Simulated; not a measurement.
# HgSr, a composed functional: a self-consistent calculation at fixed positions

Program: an electronic-structure code (development build), plane waves with its own PAW datasets. The cell matches entry 2310901 of the Crystallography Open Database, at 1.064 times its volume per atom.

## Input

Lengths are in Å, energies in eV and positions fractional. Keys for the starting density, mixing and convergence are left out.

```yaml
crystal:
  lattice:
    - [4.00399, 0.0, 0.0]
    - [0.0, 4.00399, 0.0]
    - [0.0, 0.0, 4.00399]
  atoms:
    - { symbol: Hg, position: [0.0, 0.0, 0.0] }
    - { symbol: Sr, position: [0.5, 0.5, 0.5] }
kpoints:
  mp_grid: { grid: [5, 5, 5], shift: [0.5, 0.5, 0.5] }
magnetization:
  spin_polarized: false
scf:
  occupations: { method: fermi_dirac }
  lower_state_search: "off"
hamiltonian:
  pseudopotentials: { kind: paw }
  xc: { exchange: { rpbe: 0.25, pbe: 0.75 }, correlation: lyp }
basis:
  ecutwfc: 420
```

## Result

- Free energy: -17348.7479 eV per cell, -8674.3739 eV per atom (its zero depends on the PAW datasets)
- Energy extrapolated to zero smearing: -17348.7242 eV per cell
- Valence electrons: 30
- k-points at the start of the run: 10
- Spin: not polarised

Electrons near each atom are the smooth valence density's integral over a sphere (radii in Å: Hg 1.40, Sr 1.40). The spheres may overlap, only waves up to 11 Å⁻¹ are summed, and the values aren't ionic charges.

| Atom | Electrons |
|---|---|
| Hg 1 | 18.61 |
| Sr 2 | 8.02 |

Long-wave Fourier components of the smooth valence density, as its integral over the cell times exp(-iG·r), in electrons:

| h k l | d, Å | Re | Im |
|---|---|---|---|
| 0 0 1 | 4.004 | 9.12 | 0.00 |
| 0 1 0 | 4.004 | 9.12 | 0.00 |
| 1 0 0 | 4.004 | 9.12 | 0.00 |
| 0 1 1 | 2.831 | 16.1 | 0.00 |
| 0 1 -1 | 2.831 | 16.1 | 0.00 |
| 1 0 1 | 2.831 | 16.1 | 0.00 |
| 1 0 -1 | 2.831 | 16.1 | 0.00 |
| 1 1 0 | 2.831 | 16.1 | 0.00 |
| 1 -1 0 | 2.831 | 16.1 | 0.00 |
| 1 1 1 | 2.312 | 6.24 | 0.00 |
| 1 1 -1 | 2.312 | 6.24 | 0.00 |
| 1 -1 1 | 2.312 | 6.24 | 0.00 |
| 1 -1 -1 | 2.312 | 6.24 | 0.00 |
| 0 0 2 | 2.002 | 10.0 | 0.00 |

This state isn't known to be the ground state.
